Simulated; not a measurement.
# Cu2Ga2S4, PBE with spin-orbit coupling: a self-consistent calculation at fixed positions

Program: an electronic-structure code (development build), plane waves with its own PAW datasets. The cell is strained, with displaced atoms. It was generated, and needn't be a real material.

## Input

Lengths are in Å, energies in eV and positions fractional. Keys for the starting density, mixing and convergence are left out.

```yaml
crystal:
  lattice:
    - [-0.092063, 5.419013, -0.064308]
    - [5.332068, -0.092063, 0.164019]
    - [2.459365, 2.726457, -5.135037]
  atoms:
    - { symbol: Cu, position: [0.038224, 0.976061, 0.016351], spin: 1, spin_axis: [0.38959, 0.4319, -0.81344] }
    - { symbol: Cu, position: [0.744315, 0.218703, 0.468562], spin: 1, spin_axis: [0.38959, 0.4319, -0.81344] }
    - { symbol: Ga, position: [0.499908, 0.523787, 0.998523] }
    - { symbol: Ga, position: [0.267134, 0.781044, 0.450227] }
    - { symbol: S, position: [0.370021, 0.384851, 0.738546] }
    - { symbol: S, position: [0.608087, 0.104895, 0.225067] }
    - { symbol: S, position: [0.880144, 0.825849, 0.759061] }
    - { symbol: S, position: [0.05994, 0.62665, 0.293885] }
kpoints:
  mp_grid: { grid: [4, 4, 4], shift: [0.0, 0.0, 0.0] }
magnetization:
  noncollinear: true
  spin_orbit: true
scf:
  occupations: { method: fermi_dirac }
hamiltonian:
  pseudopotentials: { kind: paw_fr }
  xc: pbe
basis:
  ecutwfc: 420
```

## Result

- Free energy: -24428.2732 eV per cell, -3053.5341 eV per atom (its zero depends on the PAW datasets)
- Energy extrapolated to zero smearing: -24428.2723 eV per cell
- Valence electrons: 88
- k-points at the start of the run: 64
- Spin: spinor wavefunctions, with every site's spin moment under 0.01 μB

Electrons near each atom are the smooth valence density's integral over a sphere (radii in Å: Cu 1.40, Ga 1.40, S 1.32). The spheres may overlap, only waves up to 11 Å⁻¹ are summed, and the values aren't ionic charges.

| Atom | Electrons |
|---|---|
| Cu 1 | 18.82 |
| Cu 2 | 18.60 |
| Ga 3 | 12.24 |
| Ga 4 | 12.74 |
| S 5 | 5.39 |
| S 6 | 5.64 |
| S 7 | 5.56 |
| S 8 | 5.66 |

Long-wave Fourier components of the smooth valence density, as the integral over the cell of the density times exp(-iG·r), in electrons:

| h k l | d, Å | Re | Im |
|---|---|---|---|
| 0 0 1 | 5.176 | 0.19 | -8.15 |
| 0 1 0 | 4.856 | 10.5 | -0.30 |
| 1 0 1 | 4.843 | 6.84 | -10.7 |
| 1 0 0 | 4.755 | 4.62 | 2.96 |
| 0 1 1 | 4.620 | 1.99 | 4.54 |
| 1 -1 0 | 3.861 | -1.01 | -5.21 |
| 1 1 1 | 3.735 | 0.80 | -10.3 |
| 1 -1 1 | 3.188 | 45.7 | 9.89 |
| 1 1 0 | 3.069 | 44.3 | 8.64 |
| 1 -1 -1 | 3.009 | 46.0 | -19.9 |
| 1 1 2 | 2.990 | 44.8 | -3.98 |
| 0 1 -1 | 2.980 | 2.27 | 12.4 |
| 1 0 2 | 2.940 | 2.74 | 0.62 |
| 1 0 -1 | 2.881 | 5.35 | -7.11 |

This state isn't known to be the ground state.
